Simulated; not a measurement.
# Si8Li3Ca4, PBE: a self-consistent calculation at fixed positions

Program: an electronic-structure code (development build), plane waves with its own PAW datasets. The cell is a crystal's, with a point defect. It was generated, and needn't be a real material.

## Input

Lengths are in Å, energies in eV and positions fractional. Keys for the starting density, mixing and convergence are left out.

```yaml
crystal:
  lattice:
    - [8.131914, 0.101442, 0.119394]
    - [0.048306, 3.919627, 0.030014]
    - [0.15994, 0.084433, 11.085384]
  atoms:
    - { symbol: Si, position: [0.230057, 0.250686, 0.426676] }
    - { symbol: Si, position: [0.271589, 0.75469, 0.929067] }
    - { symbol: Si, position: [0.734235, 0.248655, 0.068113] }
    - { symbol: Si, position: [0.77047, 0.752236, 0.569505] }
    - { symbol: Li, position: [0.501104, 0.749626, 0.11212] }
    - { symbol: Li, position: [0.495585, 0.255359, 0.885969] }
    - { symbol: Li, position: [0.001368, 0.747102, 0.384686] }
    - { symbol: Si, position: [0.664953, 0.254605, 0.673757] }
    - { symbol: Si, position: [0.832012, 0.749709, 0.175705] }
    - { symbol: Si, position: [0.167033, 0.249869, 0.824648] }
    - { symbol: Si, position: [0.334543, 0.749493, 0.327408] }
    - { symbol: Ca, position: [0.135414, 0.253179, 0.135214] }
    - { symbol: Ca, position: [0.360676, 0.744698, 0.640921] }
    - { symbol: Ca, position: [0.637777, 0.265395, 0.365213] }
    - { symbol: Ca, position: [0.870132, 0.75487, 0.866373] }
kpoints:
  mp_grid: { grid: [3, 5, 2], shift: [0.0, 0.0, 0.0] }
magnetization:
  spin_polarized: false
scf:
  occupations: { method: fermi_dirac }
  lower_state_search: "off"
hamiltonian:
  pseudopotentials: { kind: paw }
  xc: pbe
basis:
  ecutwfc: 420
```

## Result

- Free energy: -12972.4920 eV per cell, -864.8328 eV per atom (its zero depends on the PAW datasets)
- Energy extrapolated to zero smearing: -12972.3895 eV per cell
- Valence electrons: 81
- k-points at the start of the run: 16
- Spin: not polarised

Electrons near each atom are the smooth valence density's integral over a sphere (radii in Å: Si 1.40, Li 1.40, Ca 1.40). The spheres may overlap, only waves up to 11 Å⁻¹ are summed, and the values aren't ionic charges.

| Atom | Electrons |
|---|---|
| Si 1 | 3.25 |
| Si 2 | 3.27 |
| Si 3 | 3.25 |
| Si 4 | 3.18 |
| Li 5 | 2.68 |
| Li 6 | 2.71 |
| Li 7 | 2.68 |
| Si 8 | 3.23 |
| Si 9 | 3.26 |
| Si 10 | 3.23 |
| Si 11 | 3.29 |
| Ca 12 | 8.38 |
| Ca 13 | 8.37 |
| Ca 14 | 8.38 |
| Ca 15 | 8.38 |

Long-wave Fourier components of the smooth valence density, as its integral over the cell times exp(-iG·r), in electrons:

| h k l | d, Å | Re | Im |
|---|---|---|---|
| 0 0 1 | 11.081 | 2.43 | -1.68 |
| 1 0 0 | 8.127 | -2.22 | -0.34 |
| 1 0 1 | 6.646 | 10.9 | -2.02 |
| 1 0 -1 | 6.465 | 9.69 | 1.49 |
| 0 0 2 | 5.540 | -2.83 | 2.72 |
| 1 0 2 | 4.641 | -7.90 | 2.96 |
| 1 0 -2 | 4.518 | 8.05 | -1.55 |
| 2 0 0 | 4.064 | -8.87 | 0.19 |
| 0 1 0 | 3.918 | -0.93 | 2.08 |
| 2 0 1 | 3.851 | -13.0 | -0.58 |
| 2 0 -1 | 3.780 | 17.2 | 1.54 |
| 0 1 1 | 3.712 | -11.3 | -0.79 |
| 0 0 3 | 3.694 | -0.43 | -2.21 |
| 0 1 -1 | 3.677 | 12.6 | -1.83 |

This state isn't known to be the ground state.
